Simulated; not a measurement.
# Ag2GaSnSe4, PBE: a self-consistent calculation at fixed positions

Program: an electronic-structure code (development build), plane waves with its own PAW datasets. The cell is a crystal's, with a point defect. It was generated, and needn't be a real material.

## Input

Lengths are in Å, energies in eV and positions fractional. Keys for the starting density, mixing and convergence are left out.

```yaml
crystal:
  lattice:
    - [-0.013071, 5.965195, -0.057261]
    - [5.930248, -0.013071, 0.031481]
    - [2.929916, 3.028213, -5.465513]
  atoms:
    - { symbol: Ag, position: [0.994529, 0.001345, 0.99749] }
    - { symbol: Ag, position: [0.746265, 0.251264, 0.501744] }
    - { symbol: Ga, position: [0.499766, 0.499848, 0.999583] }
    - { symbol: Sn, position: [0.250092, 0.750396, 0.500637] }
    - { symbol: Se, position: [0.375139, 0.391704, 0.748444] }
    - { symbol: Se, position: [0.605914, 0.124184, 0.254704] }
    - { symbol: Se, position: [0.872181, 0.862433, 0.745558] }
    - { symbol: Se, position: [0.141164, 0.616238, 0.26] }
kpoints:
  mp_grid: { grid: [4, 4, 4], shift: [0.5, 0.0, 0.5] }
magnetization:
  spin_polarized: false
scf:
  occupations: { method: fermi_dirac }
  lower_state_search: "off"
hamiltonian:
  pseudopotentials: { kind: paw }
  xc: pbe
total_charge: 1
basis:
  ecutwfc: 420
```

## Result

- Free energy: -46876.0255 eV per cell, -5859.5032 eV per atom (its zero depends on the PAW datasets)
- Energy extrapolated to zero smearing: -46876.0247 eV per cell
- Valence electrons: 128
- k-points at the start of the run: 32
- Spin: not polarised

Electrons near each atom are the smooth valence density's integral over a sphere (radii in Å: Ag 1.40, Ga 1.40, Sn 1.40, Se 1.40). The spheres may overlap, only waves up to 11 Å⁻¹ are summed, and the values aren't ionic charges.

| Atom | Electrons |
|---|---|
| Ag 1 | 18.11 |
| Ag 2 | 18.15 |
| Ga 3 | 12.01 |
| Sn 4 | 12.47 |
| Se 5 | 15.14 |
| Se 6 | 15.16 |
| Se 7 | 15.15 |
| Se 8 | 15.14 |

Long-wave Fourier components of the smooth valence density, as its integral over the cell times exp(-iG·r), in electrons:

| h k l | d, Å | Re | Im |
|---|---|---|---|
| 0 0 1 | 5.452 | -1.94 | 0.54 |
| 1 0 1 | 5.275 | 2.74 | -2.18 |
| 0 1 0 | 5.232 | 2.89 | -4.00 |
| 1 0 0 | 5.191 | 2.50 | 3.71 |
| 0 1 1 | 5.186 | 3.35 | 3.43 |
| 1 -1 0 | 4.214 | 0.46 | 1.25 |
| 1 1 1 | 4.196 | 0.34 | 0.14 |
| 1 -1 1 | 3.369 | 46.2 | 47.3 |
| 1 1 2 | 3.335 | 44.9 | -45.3 |
| 1 1 0 | 3.316 | 44.4 | 46.6 |
| 1 -1 -1 | 3.301 | 45.7 | -44.8 |
| 1 0 2 | 3.130 | 6.64 | 7.18 |
| 0 1 -1 | 3.113 | 5.86 | 5.07 |
| 0 1 2 | 3.084 | 5.13 | -6.25 |

This state isn't known to be the ground state.
